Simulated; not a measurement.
# Nb4Se8Ga, PBE: a self-consistent calculation at fixed positions

Program: an electronic-structure code (development build), plane waves with its own PAW datasets. The cell matches entry 1008802 of the Crystallography Open Database, at 1.018 times its volume per atom.

## Input

Lengths are in Å, energies in eV and positions fractional. Keys for the starting density, mixing and convergence are left out.

```yaml
crystal:
  lattice:
    - [0.0, 5.240968, 5.240968]
    - [5.240968, 0.0, 5.240968]
    - [5.240968, 5.240968, 0.0]
  atoms:
    - { symbol: Nb, position: [0.3969, 0.3969, 0.3969] }
    - { symbol: Nb, position: [0.8093, 0.3969, 0.3969] }
    - { symbol: Nb, position: [0.3969, 0.3969, 0.8093] }
    - { symbol: Nb, position: [0.3969, 0.8093, 0.3969] }
    - { symbol: Se, position: [0.6357, 0.6357, 0.6357] }
    - { symbol: Se, position: [0.0929, 0.6357, 0.6357] }
    - { symbol: Se, position: [0.6357, 0.6357, 0.0929] }
    - { symbol: Se, position: [0.6357, 0.0929, 0.6357] }
    - { symbol: Se, position: [0.1344, 0.1344, 0.1344] }
    - { symbol: Se, position: [0.5968, 0.1344, 0.1344] }
    - { symbol: Se, position: [0.1344, 0.1344, 0.5968] }
    - { symbol: Se, position: [0.1344, 0.5968, 0.1344] }
    - { symbol: Ga, position: [0.0, 0.0, 0.0] }
kpoints:
  mp_grid: { grid: [3, 3, 3], shift: [0.0, 0.0, 0.0] }
magnetization:
  spin_polarized: false
scf:
  occupations: { method: fermi_dirac }
  lower_state_search: "off"
hamiltonian:
  pseudopotentials: { kind: paw }
  xc: pbe
basis:
  ecutwfc: 420
```

## Result

- Free energy: -65755.5882 eV per cell, -5058.1222 eV per atom (its zero depends on the PAW datasets)
- Energy extrapolated to zero smearing: -65755.4806 eV per cell
- Valence electrons: 193
- k-points at the start of the run: 4
- Spin: not polarised

Electrons near each atom are the smooth valence density's integral over a sphere (radii in Å: Nb 1.40, Se 1.40, Ga 1.40). The spheres may overlap, only waves up to 11 Å⁻¹ are summed, and the values aren't ionic charges.

| Atom | Electrons |
|---|---|
| Nb 1 | 11.36 |
| Nb 2 | 11.36 |
| Nb 3 | 11.36 |
| Nb 4 | 11.36 |
| Se 5 | 15.18 |
| Se 6 | 15.18 |
| Se 7 | 15.18 |
| Se 8 | 15.18 |
| Se 9 | 15.11 |
| Se 10 | 15.11 |
| Se 11 | 15.11 |
| Se 12 | 15.11 |
| Ga 13 | 12.08 |

Long-wave Fourier components of the smooth valence density, as its integral over the cell times exp(-iG·r), in electrons:

| h k l | d, Å | Re | Im |
|---|---|---|---|
| 0 0 1 | 6.052 | -9.94 | -8.92 |
| 0 1 0 | 6.052 | -9.94 | -8.92 |
| 1 0 0 | 6.052 | -9.94 | -8.92 |
| 1 1 1 | 6.052 | -9.94 | 8.92 |
| 0 1 1 | 5.241 | 8.43 | 0.00 |
| 1 0 1 | 5.241 | 8.43 | 0.00 |
| 1 1 0 | 5.241 | 8.43 | 0.00 |
| 0 1 -1 | 3.706 | 13.9 | 0.00 |
| 1 0 -1 | 3.706 | 13.9 | 0.00 |
| 1 1 2 | 3.706 | 13.9 | 0.00 |
| 1 2 1 | 3.706 | 13.9 | 0.00 |
| 1 -1 0 | 3.706 | 13.9 | 0.00 |
| 2 1 1 | 3.706 | 13.9 | 0.00 |
| 0 1 2 | 3.160 | 15.7 | -9.98 |

This state isn't known to be the ground state.
